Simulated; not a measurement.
# Pd2SnTm, PBE +U: a self-consistent calculation at fixed positions

Program: an electronic-structure code (development build), plane waves with its own PAW datasets. The cell is strained, with displaced atoms. It was generated, and needn't be a real material.

## Input

Lengths are in Å, energies in eV and positions fractional. Keys for the starting density, mixing and convergence are left out.

```yaml
crystal:
  lattice:
    - [-0.000464, 3.249602, 3.182626]
    - [3.168441, -0.044969, 3.227131]
    - [3.211983, 3.33765, -0.088512]
  atoms:
    - { symbol: Pd, position: [0.255422, 0.245319, 0.253158], spin: 2.69 }
    - { symbol: Pd, position: [0.744149, 0.760883, 0.733676], spin: -2.69 }
    - { symbol: Sn, position: [0.996611, 0.985071, 0.003759] }
    - { symbol: Tm, position: [0.484097, 0.503617, 0.518941], spin: 1.0 }
kpoints:
  mp_grid: { grid: [5, 5, 5], shift: [0.0, 0.0, 0.0] }
magnetization:
  spin_polarized: true
scf:
  occupations: { method: fermi_dirac, width: 0.0185 }
  lower_state_search: "off"
hamiltonian:
  pseudopotentials: { kind: paw }
  xc: pbe
  hubbard:
    projectors: all-electron-ortho-atomic
    sites: [{ species: Tm, l: f, u_eff: 7.15 }]
basis:
  ecutwfc: 420
```

## Result

- Free energy: -32883.0498 eV per cell, -8220.7625 eV per atom (its zero depends on the PAW datasets)
- Valence electrons: 73
- Spin: collinear
- Total spin moment of the cell: about 2.1 μB

Electrons near each atom are the smooth valence density's integral over a sphere (radii in Å: Pd 1.40, Sn 1.40, Tm 1.40). The spheres may overlap, only waves up to 11 Å⁻¹ are summed, and the values aren't ionic charges. The spin moments are the program's own, from other spheres that don't overlap.

| Atom | Electrons | Spin moment, μB |
|---|---|---|
| Pd 1 | 17.50 | 0.01 |
| Pd 2 | 17.53 | 0.01 |
| Sn 3 | 12.47 | 0.00 |
| Tm 4 | 20.96 | 2.01 |

Eigenvalues of the Hubbard occupation matrices (spin up; spin down):

- Tm 4 4f: 1.00 1.00 1.00 1.00 1.00 1.00 1.00; 0.01 0.01 1.00 1.00 1.00 1.00 1.00

Long-wave Fourier components of the smooth valence density, as its integral over the cell times exp(-iG·r), in electrons:

| h k l | d, Å | Re | Im |
|---|---|---|---|
| 0 0 1 | 3.837 | -9.44 | 1.81 |
| 0 1 0 | 3.768 | -6.56 | 1.28 |
| 1 0 0 | 3.704 | -8.69 | -1.54 |
| 1 1 1 | 3.702 | -6.56 | 1.64 |
| 1 0 1 | 3.314 | 0.34 | -1.41 |
| 1 1 0 | 3.247 | 0.12 | 2.72 |
| 0 1 1 | 3.190 | 0.06 | -2.22 |
| 0 1 -1 | 2.368 | 37.9 | 0.89 |
| 1 1 2 | 2.313 | 36.9 | -0.49 |
| 1 0 -1 | 2.291 | 36.5 | 2.35 |
| 1 -1 0 | 2.284 | 36.5 | 1.49 |
| 2 1 1 | 2.274 | 36.4 | 1.86 |
| 1 2 1 | 2.261 | 36.2 | 0.36 |
| 1 0 2 | 2.020 | -3.77 | 1.64 |

A later search on this cell and these settings reached a lower state, so the state above isn't the ground state. An open f shell has many self-consistent states, and a run often ends in a higher one.
